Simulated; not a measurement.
# SrSn4Ag4, a composed functional: a self-consistent calculation at fixed positions

Program: an electronic-structure code (development build), plane waves with its own PAW datasets. The cell is a crystal's, with a point defect. It was generated, and needn't be a real material.

## Input

Lengths are in Å, energies in eV and positions fractional. Keys for the starting density, mixing and convergence are left out.

```yaml
crystal:
  lattice:
    - [-2.256979, 2.559946, 6.251648]
    - [4.658207, -0.003472, 0.058811]
    - [-0.006943, 9.482465, 0.298743]
  atoms:
    - { symbol: Sr, position: [0.992817, 0.004816, 0.483448] }
    - { symbol: Sn, position: [0.762477, 0.40672, 0.297525] }
    - { symbol: Sn, position: [0.786507, 0.425894, 0.803491] }
    - { symbol: Sn, position: [0.231171, 0.617288, 0.193617] }
    - { symbol: Sn, position: [0.266644, 0.616541, 0.689981] }
    - { symbol: Ag, position: [0.508463, 0.242498, 0.607208] }
    - { symbol: Ag, position: [0.476698, 0.221516, 0.135369] }
    - { symbol: Ag, position: [0.501321, 0.782236, 0.873116] }
    - { symbol: Ag, position: [0.480673, 0.757938, 0.387244] }
kpoints:
  mp_grid: { grid: [3, 4, 2], shift: [0.0, 0.0, 0.5] }
magnetization:
  spin_polarized: false
scf:
  occupations: { method: methfessel_paxton, width: 0.0176 }
  lower_state_search: "off"
hamiltonian:
  pseudopotentials: { kind: paw }
  xc: { exchange: r2scan, correlation: pbe }
basis:
  ecutwfc: 500
```

## Result

- Free energy: -58120.9332 eV per cell, -6457.8815 eV per atom (its zero depends on the PAW datasets)
- Energy extrapolated to zero smearing: -58120.9332 eV per cell
- Valence electrons: 142
- k-points at the start of the run: 12
- Spin: not polarised

Electrons near each atom are the smooth valence density's integral over a sphere (radii in Å: Sr 1.40, Sn 1.40, Ag 1.40). The spheres may overlap, only waves up to 11 Å⁻¹ are summed, and the values aren't ionic charges.

| Atom | Electrons |
|---|---|
| Sr 1 | 7.96 |
| Sn 2 | 12.18 |
| Sn 3 | 12.11 |
| Sn 4 | 12.23 |
| Sn 5 | 12.22 |
| Ag 6 | 18.06 |
| Ag 7 | 18.01 |
| Ag 8 | 17.99 |
| Ag 9 | 18.06 |

Long-wave Fourier components of the smooth valence density, as its integral over the cell times exp(-iG·r), in electrons:

| h k l | d, Å | Re | Im |
|---|---|---|---|
| 0 0 1 | 8.669 | -11.8 | -2.32 |
| 1 0 1 | 6.425 | -6.71 | -1.23 |
| 1 0 0 | 6.196 | -56.3 | -3.38 |
| 1 0 2 | 4.517 | -26.0 | 2.23 |
| 0 1 0 | 4.395 | -19.9 | 3.30 |
| 0 0 2 | 4.335 | -22.6 | 0.10 |
| 1 -1 0 | 4.325 | -28.4 | -0.88 |
| 1 0 -1 | 4.284 | 1.19 | 0.18 |
| 0 1 1 | 4.150 | -7.17 | 0.08 |
| 1 -1 1 | 4.128 | -10.5 | -0.66 |
| 0 1 -1 | 3.724 | 0.18 | 1.91 |
| 1 -1 -1 | 3.654 | -1.10 | -0.37 |
| 2 0 1 | 3.385 | -7.42 | 0.26 |
| 1 -1 2 | 3.324 | -14.1 | 1.55 |

This state isn't known to be the ground state.
